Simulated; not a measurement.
# Na2As4In2K4, a composed functional: a self-consistent calculation at fixed positions

Program: an electronic-structure code (development build), plane waves with its own PAW datasets. The cell is disordered. It was generated, and needn't be a real material.

## Input

Lengths are in Å, energies in eV and positions fractional. Keys for the starting density, mixing and convergence are left out.

```yaml
crystal:
  lattice:
    - [5.706386, 1.198027, -0.240716]
    - [-1.777336, 7.629335, 0.810985]
    - [0.48105, -0.515283, 8.569753]
  atoms:
    - { symbol: Na, position: [0.319923, 0.644664, 0.866099] }
    - { symbol: Na, position: [0.234376, 0.189671, 0.977359] }
    - { symbol: As, position: [0.433448, 0.181183, 0.39546] }
    - { symbol: As, position: [0.744077, 0.259725, 0.82872] }
    - { symbol: As, position: [0.675722, 0.254381, 0.136796] }
    - { symbol: As, position: [0.163695, 0.245969, 0.6381] }
    - { symbol: In, position: [0.434909, 0.78288, 0.402223] }
    - { symbol: In, position: [0.507518, 0.994909, 0.677336] }
    - { symbol: K, position: [0.824649, 0.85729, 0.979923] }
    - { symbol: K, position: [0.081694, 0.511306, 0.227226] }
    - { symbol: K, position: [0.92929, 0.008131, 0.383646] }
    - { symbol: K, position: [0.843373, 0.599928, 0.62046] }
kpoints:
  mp_grid: { grid: [3, 3, 2], shift: [0.5, 0.5, 0.5] }
magnetization:
  spin_polarized: false
scf:
  occupations: { method: methfessel_paxton, width: 0.1566 }
  lower_state_search: "off"
hamiltonian:
  pseudopotentials: { kind: paw }
  xc: { exchange: pbe, correlation: lyp }
basis:
  ecutwfc: 420
```

## Result

- Free energy: -39744.7955 eV per cell, -3312.0663 eV per atom (its zero depends on the PAW datasets)
- Energy extrapolated to zero smearing: -39744.7946 eV per cell
- Valence electrons: 140
- k-points at the start of the run: 9
- Spin: not polarised

Electrons near each atom are the smooth valence density's integral over a sphere (radii in Å: Na 1.40, As 1.40, In 1.40, K 1.40). The spheres may overlap, only waves up to 11 Å⁻¹ are summed, and the values aren't ionic charges.

| Atom | Electrons |
|---|---|
| Na 1 | 8.25 |
| Na 2 | 8.26 |
| As 3 | 13.93 |
| As 4 | 13.85 |
| As 5 | 13.91 |
| As 6 | 13.86 |
| In 7 | 11.42 |
| In 8 | 11.49 |
| K 9 | 7.84 |
| K 10 | 7.85 |
| K 11 | 7.91 |
| K 12 | 7.85 |

Long-wave Fourier components of the smooth valence density, as the integral over the cell of the density times exp(-iG·r), in electrons:

| h k l | d, Å | Re | Im |
|---|---|---|---|
| 0 0 1 | 8.594 | -8.30 | 8.39 |
| 0 1 0 | 7.869 | 15.8 | -33.3 |
| 0 1 1 | 5.898 | -6.77 | -5.56 |
| 1 0 0 | 5.834 | -15.2 | 1.57 |
| 0 1 -1 | 5.713 | -13.1 | -6.61 |
| 1 0 1 | 4.832 | 8.41 | 17.5 |
| 1 0 -1 | 4.822 | 8.11 | 11.8 |
| 1 -1 0 | 4.746 | -18.3 | 1.14 |
| 1 1 0 | 4.629 | -11.8 | 4.90 |
| 0 0 2 | 4.297 | -2.80 | 8.65 |
| 1 -1 -1 | 4.186 | 2.31 | -0.62 |
| 1 -1 1 | 4.124 | -12.0 | 2.61 |
| 1 1 1 | 4.111 | 37.2 | 4.14 |
| 1 1 -1 | 4.041 | 10.3 | 20.3 |

This state isn't known to be the ground state.
